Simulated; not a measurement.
# Er2Sb2, PBE: a self-consistent calculation at fixed positions

Program: an electronic-structure code (development build), plane waves with its own PAW datasets. The cell is strained, with displaced atoms. It was generated, and needn't be a real material.

## Input

Lengths are in Å, energies in eV and positions fractional. Keys for the starting density, mixing and convergence are left out.

```yaml
crystal:
  lattice:
    - [-6.041387, 3.24373, 3.207295]
    - [2.992703, 0.00529, 3.146022]
    - [3.017607, 3.25717, -0.019614]
  atoms:
    - { symbol: Er, position: [0.997151, 0.009596, 0.002488], spin: 3.0 }
    - { symbol: Er, position: [0.49221, 0.507443, 0.45589], spin: -3.0 }
    - { symbol: Sb, position: [0.294554, 0.678293, 0.728906] }
    - { symbol: Sb, position: [0.719599, 0.192757, 0.209652] }
kpoints:
  mp_grid: { grid: [3, 5, 5], shift: [0.0, 0.5, 0.5] }
magnetization:
  spin_polarized: true
scf:
  occupations: { method: fermi_dirac }
hamiltonian:
  pseudopotentials: { kind: paw }
  xc: pbe
basis:
  ecutwfc: 420
```

## Result

- Free energy: -37146.0260 eV per cell, -9286.5065 eV per atom (its zero depends on the PAW datasets)
- Energy extrapolated to zero smearing: -37145.9021 eV per cell
- Valence electrons: 74
- k-points at the start of the run: 38
- Spin: collinear
- Total spin moment of the cell: about -0.1 μB

Electrons near each atom are the smooth valence density's integral over a sphere (radii in Å: Er 1.40, Sb 1.40). The spheres may overlap, only waves up to 11 Å⁻¹ are summed, and the values aren't ionic charges. The spin moments are the program's own, from other spheres that don't overlap.

| Atom | Electrons | Spin moment, μB |
|---|---|---|
| Er 1 | 19.79 | 2.54 |
| Er 2 | 20.06 | -2.62 |
| Sb 3 | 13.34 | 0.00 |
| Sb 4 | 13.27 | 0.01 |

Long-wave Fourier components of the smooth valence density, as its integral over the cell times exp(-iG·r), in electrons:

| h k l | d, Å | Re | Im |
|---|---|---|---|
| 1 0 0 | 7.276 | -6.36 | -0.34 |
| 0 0 1 | 3.892 | 1.87 | -4.58 |
| 0 1 0 | 3.794 | -0.96 | -0.58 |
| 1 -1 -1 | 3.663 | 3.79 | 1.71 |
| 1 0 -1 | 3.644 | 12.1 | 1.70 |
| 2 0 0 | 3.638 | 13.8 | 3.81 |
| 0 1 1 | 3.612 | 14.7 | -9.18 |
| 1 -1 0 | 3.604 | 14.2 | 11.4 |
| 1 0 1 | 3.252 | 47.6 | 7.60 |
| 1 1 0 | 3.166 | 46.9 | 5.85 |
| 2 -1 -1 | 3.013 | 40.9 | -10.5 |
| 1 1 1 | 2.929 | 4.19 | -2.49 |
| 2 -1 0 | 2.860 | 7.49 | -4.70 |
| 2 0 -1 | 2.859 | 6.74 | 1.33 |

This state isn't known to be the ground state. An open f shell has many self-consistent states, and a run often ends in a higher one.
